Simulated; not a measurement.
# K4Mo2, a composed functional: a self-consistent calculation at fixed positions

Program: an electronic-structure code (development build), plane waves with its own PAW datasets. The cell is a known structure type with other elements put in, then strained and with its atoms displaced. It was generated, and needn't be a real material.

## Input

Lengths are in Å, energies in eV and positions fractional. Keys for the starting density, mixing and convergence are left out.

```yaml
crystal:
  lattice:
    - [3.251002, 5.49866, -0.108137]
    - [3.310261, -5.532908, -0.063955]
    - [0.181479, 0.026928, -6.783793]
  atoms:
    - { symbol: K, position: [0.599938, 0.305175, 0.765205] }
    - { symbol: K, position: [0.385687, 0.645119, 0.201241] }
    - { symbol: Mo, position: [0.336738, 0.6763, 0.753071] }
    - { symbol: Mo, position: [0.626845, 0.315727, 0.272917] }
    - { symbol: K, position: [0.970665, 0.005606, 0.003592] }
    - { symbol: K, position: [0.000319, 0.972619, 0.471474] }
kpoints:
  mp_grid: { grid: [3, 3, 3], shift: [0.0, 0.0, 0.5] }
magnetization:
  spin_polarized: false
scf:
  occupations: { method: cold, width: 0.0278 }
  lower_state_search: "off"
hamiltonian:
  pseudopotentials: { kind: paw }
  xc: { exchange: r2scan, correlation: pbesol }
basis:
  ecutwfc: 500
```

## Result

- Free energy: -16118.3101 eV per cell, -2686.3850 eV per atom (its zero depends on the PAW datasets)
- Energy extrapolated to zero smearing: -16118.3101 eV per cell
- Valence electrons: 64
- k-points at the start of the run: 14
- Spin: not polarised

Electrons near each atom are the smooth valence density's integral over a sphere (radii in Å: K 1.40, Mo 1.40). The spheres may overlap, only waves up to 11 Å⁻¹ are summed, and the values aren't ionic charges.

| Atom | Electrons |
|---|---|
| K 1 | 7.87 |
| K 2 | 7.88 |
| Mo 3 | 12.24 |
| Mo 4 | 12.25 |
| K 5 | 7.84 |
| K 6 | 7.83 |

Long-wave Fourier components of the smooth valence density, as its integral over the cell times exp(-iG·r), in electrons:

| h k l | d, Å | Re | Im |
|---|---|---|---|
| 0 0 1 | 6.777 | 1.69 | -1.14 |
| 0 1 0 | 5.662 | -2.54 | -0.37 |
| 1 0 0 | 5.608 | -11.4 | -0.83 |
| 1 -1 0 | 5.515 | 1.10 | -0.40 |
| 0 1 1 | 4.436 | -8.36 | 1.02 |
| 1 0 1 | 4.430 | 7.34 | -1.12 |
| 1 -1 1 | 4.295 | -5.88 | 0.97 |
| 1 -1 -1 | 4.260 | 6.18 | 9.73 |
| 0 1 -1 | 4.259 | 6.70 | 1.36 |
| 1 0 -1 | 4.219 | -9.16 | -0.79 |
| 0 0 2 | 3.388 | -15.9 | 2.38 |
| 1 1 0 | 3.277 | 36.5 | 5.98 |
| 1 -2 0 | 3.222 | 36.2 | -2.06 |
| 2 -1 0 | 3.192 | 33.6 | 3.90 |

This state isn't known to be the ground state.
